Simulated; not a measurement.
# Al4Sn4Sr4, r2SCAN with spin-orbit coupling: a self-consistent calculation at fixed positions

Program: an electronic-structure code (development build), plane waves with its own PAW datasets. The cell is a known structure type with other elements put in, then strained and with its atoms displaced. It was generated, and needn't be a real material.

## Input

Lengths are in Å, energies in eV and positions fractional. Keys for the starting density, mixing and convergence are left out.

```yaml
crystal:
  lattice:
    - [8.203842, 0.097718, 0.022628]
    - [0.058774, 4.963271, -0.008389]
    - [0.024205, -0.01492, 8.767115]
  atoms:
    - { symbol: Al, position: [0.630955, 0.322728, 0.073608] }
    - { symbol: Al, position: [0.88558, 0.751916, 0.599549] }
    - { symbol: Al, position: [0.101595, 0.297972, 0.448312] }
    - { symbol: Al, position: [0.394243, 0.788156, 0.95214] }
    - { symbol: Sn, position: [0.288465, 0.280457, 0.124977] }
    - { symbol: Sn, position: [0.21329, 0.694086, 0.612755] }
    - { symbol: Sn, position: [0.757774, 0.29999, 0.364201] }
    - { symbol: Sn, position: [0.722983, 0.694439, 0.89839] }
    - { symbol: Sr, position: [0.502977, 0.226576, 0.726265] }
    - { symbol: Sr, position: [0.947862, 0.752112, 0.15844] }
    - { symbol: Sr, position: [0.971717, 0.282311, 0.799303] }
    - { symbol: Sr, position: [0.46634, 0.797924, 0.292005] }
kpoints:
  mp_grid: { grid: [3, 4, 2], shift: [0.0, 0.0, 0.0] }
magnetization:
  noncollinear: true
  spin_orbit: true
scf:
  occupations: { method: gaussian, width: 0.0481 }
hamiltonian:
  pseudopotentials: { kind: paw_fr }
  xc: r2scan
basis:
  ecutwfc: 500
```

## Result

- Free energy: -40479.8019 eV per cell, -3373.3168 eV per atom (its zero depends on the PAW datasets)
- Energy extrapolated to zero smearing: -40479.7982 eV per cell
- Valence electrons: 108
- k-points at the start of the run: 14
- Spin: spinor wavefunctions, with every site's spin moment under 0.01 μB

Electrons near each atom are the smooth valence density's integral over a sphere (radii in Å: Al 1.40, Sn 1.40, Sr 1.40). The spheres may overlap, only waves up to 11 Å⁻¹ are summed, and the values aren't ionic charges.

| Atom | Electrons |
|---|---|
| Al 1 | 2.06 |
| Al 2 | 1.88 |
| Al 3 | 1.85 |
| Al 4 | 1.90 |
| Sn 5 | 12.29 |
| Sn 6 | 12.34 |
| Sn 7 | 12.27 |
| Sn 8 | 12.52 |
| Sr 9 | 8.02 |
| Sr 10 | 8.05 |
| Sr 11 | 8.10 |
| Sr 12 | 8.06 |

Long-wave Fourier components of the smooth valence density, as its integral over the cell times exp(-iG·r), in electrons:

| h k l | d, Å | Re | Im |
|---|---|---|---|
| 0 0 1 | 8.767 | 5.32 | -1.29 |
| 1 0 0 | 8.202 | -1.88 | 3.68 |
| 1 0 1 | 6.006 | -1.84 | 8.18 |
| 1 0 -1 | 5.973 | -2.45 | 1.15 |
| 0 1 0 | 4.962 | -12.4 | -0.47 |
| 0 0 2 | 4.383 | -13.1 | -2.03 |
| 0 1 -1 | 4.325 | 5.43 | 3.33 |
| 0 1 1 | 4.312 | -5.99 | -1.42 |
| 1 1 0 | 4.291 | -3.75 | 0.22 |
| 1 -1 0 | 4.202 | -4.34 | -4.80 |
| 2 0 0 | 4.101 | -14.9 | 6.11 |
| 1 0 2 | 3.875 | -31.2 | -5.13 |
| 1 0 -2 | 3.857 | 37.5 | 3.08 |
| 1 1 -1 | 3.854 | -22.1 | -1.98 |

This state isn't known to be the ground state.
